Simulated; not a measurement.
# Pb2F4, PBE: a self-consistent calculation at fixed positions

Program: an electronic-structure code (development build), plane waves with its own PAW datasets. The cell is a slab in vacuum. It was generated, and needn't be a real material.

## Input

Lengths are in Å, energies in eV and positions fractional. Keys for the starting density, mixing and convergence are left out.

```yaml
crystal:
  lattice:
    - [3.964884, 0.0, 0.0]
    - [-2.139142, 3.556952, 0.0]
    - [0.0, 0.0, 13.95519]
  atoms:
    - { symbol: Pb, position: [0.135051, 0.796076, 0.12772] }
    - { symbol: Pb, position: [0.539515, 0.500655, 0.351438] }
    - { symbol: F, position: [0.536256, 0.507127, 0.182457] }
    - { symbol: F, position: [0.836784, 0.153245, 0.429509] }
    - { symbol: F, position: [0.756219, 0.113384, 0.060715] }
    - { symbol: F, position: [0.198427, 0.869986, 0.298975] }
kpoints:
  mp_grid: { grid: [5, 5, 1], shift: [0.5, 0.5, 0.0] }
magnetization:
  spin_polarized: false
scf:
  occupations: { method: fermi_dirac }
  lower_state_search: "off"
hamiltonian:
  pseudopotentials: { kind: paw }
  xc: pbe
basis:
  ecutwfc: 420
```

## Result

- Free energy: -27048.0629 eV per cell, -4508.0105 eV per atom (its zero depends on the PAW datasets)
- Energy extrapolated to zero smearing: -27048.0629 eV per cell
- Valence electrons: 56
- k-points at the start of the run: 13
- Spin: not polarised

Electrons near each atom are the smooth valence density's integral over a sphere (radii in Å: Pb 1.40, F 0.96). The spheres may overlap, only waves up to 11 Å⁻¹ are summed, and the values aren't ionic charges.

| Atom | Electrons |
|---|---|
| Pb 1 | 11.88 |
| Pb 2 | 11.82 |
| F 3 | 6.75 |
| F 4 | 6.64 |
| F 5 | 6.67 |
| F 6 | 6.72 |

Long-wave Fourier components of the smooth valence density, as its integral over the cell times exp(-iG·r), in electrons:

| h k l | d, Å | Re | Im |
|---|---|---|---|
| 0 0 1 | 13.955 | 2.24 | -38.9 |
| 0 0 2 | 6.978 | -4.60 | -1.12 |
| 0 0 3 | 4.652 | 2.15 | -16.7 |
| 0 1 0 | 3.557 | -0.06 | 4.10 |
| 1 -1 0 | 3.527 | 0.65 | -5.50 |
| 0 0 4 | 3.489 | -15.4 | -4.03 |
| 0 1 1 | 3.447 | 10.9 | 8.66 |
| 0 1 -1 | 3.447 | -2.52 | 1.76 |
| 1 -1 1 | 3.420 | -14.6 | -6.80 |
| 1 -1 -1 | 3.420 | 2.63 | 0.34 |
| 1 0 0 | 3.398 | -3.15 | 2.47 |
| 1 0 1 | 3.301 | 0.49 | 2.17 |
| 1 0 -1 | 3.301 | 5.60 | -6.84 |
| 0 1 2 | 3.169 | 14.4 | -13.3 |

This state isn't known to be the ground state.
